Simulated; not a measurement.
# SCNO2AlH4, PBEsol: a self-consistent calculation at fixed positions

Program: an electronic-structure code (development build), plane waves with its own PAW datasets. The system is an isolated atom, molecule or cluster in a periodic box.

## Input

Lengths are in Å, energies in eV and positions fractional. Keys for the starting density, mixing and convergence are left out.

```yaml
crystal:
  lattice:
    - [12.963746, 0.0, 0.0]
    - [0.0, 13.060132, 0.0]
    - [0.0, 0.0, 15.802675]
  atoms:
    - { symbol: S, position: [0.594958981, 0.597948271, 0.533081701] }
    - { symbol: C, position: [0.497890242, 0.540448958, 0.603188143] }
    - { symbol: "N", position: [0.473370558, 0.434244336, 0.576827323] }
    - { symbol: O, position: [0.405041019, 0.437767245, 0.511301884] }
    - { symbol: O, position: [0.448858961, 0.402549173, 0.44201371] }
    - { symbol: Al, position: [0.552765569, 0.503976994, 0.418536618] }
    - { symbol: H, position: [0.428455491, 0.589498651, 0.597696177] }
    - { symbol: H, position: [0.524994332, 0.542788178, 0.667724063] }
    - { symbol: H, position: [0.438085708, 0.402051729, 0.626938226] }
    - { symbol: H, position: [0.553327896, 0.553127813, 0.332275937] }
kpoints:
  mp_grid: { grid: [1, 1, 1], shift: [0.0, 0.0, 0.0] }
magnetization:
  spin_polarized: false
scf:
  occupations: { method: fermi_dirac }
  lower_state_search: "off"
hamiltonian:
  pseudopotentials: { kind: paw }
  xc: pbesol
basis:
  ecutwfc: 420
```

## Result

- Free energy: -3213.5101 eV per cell, -321.3510 eV per atom (its zero depends on the PAW datasets)
- Energy extrapolated to zero smearing: -3213.5101 eV per cell
- Valence electrons: 34
- k-points at the start of the run: 1
- Spin: not polarised

Electrons near each atom are the smooth valence density's integral over a sphere (radii in Å: S 1.32, C 1.06, N 1.02, O 0.95, Al 1.40, H 0.66). The spheres may overlap, only waves up to 11 Å⁻¹ are summed, and the values aren't ionic charges.

| Atom | Electrons |
|---|---|
| S 1 | 5.49 |
| C 2 | 4.54 |
| N 3 | 5.61 |
| O 4 | 6.11 |
| O 5 | 5.90 |
| Al 6 | 2.42 |
| H 7 | 0.85 |
| H 8 | 0.88 |
| H 9 | 0.99 |
| H 10 | 0.69 |

Long-wave Fourier components of the smooth valence density, as its integral over the cell times exp(-iG·r), in electrons:

| h k l | d, Å | Re | Im |
|---|---|---|---|
| 0 0 1 | 15.803 | -29.6 | 3.97 |
| 0 1 0 | 13.060 | -29.3 | -2.72 |
| 1 0 0 | 12.964 | -30.1 | -2.29 |
| 0 1 1 | 10.067 | 24.2 | -0.81 |
| 0 1 -1 | 10.067 | 26.7 | 6.43 |
| 1 0 1 | 10.023 | 26.3 | -1.33 |
| 1 0 -1 | 10.023 | 25.9 | 6.03 |
| 1 1 0 | 9.201 | 21.4 | 4.99 |
| 1 -1 0 | 9.201 | 30.6 | -0.57 |
| 1 1 1 | 7.951 | -17.4 | -1.83 |
| 1 1 -1 | 7.951 | -18.9 | -8.41 |
| 1 -1 1 | 7.951 | -28.1 | 4.03 |
| 1 -1 -1 | 7.951 | -25.4 | -2.91 |
| 0 0 2 | 7.901 | 19.3 | -6.39 |

This state isn't known to be the ground state.
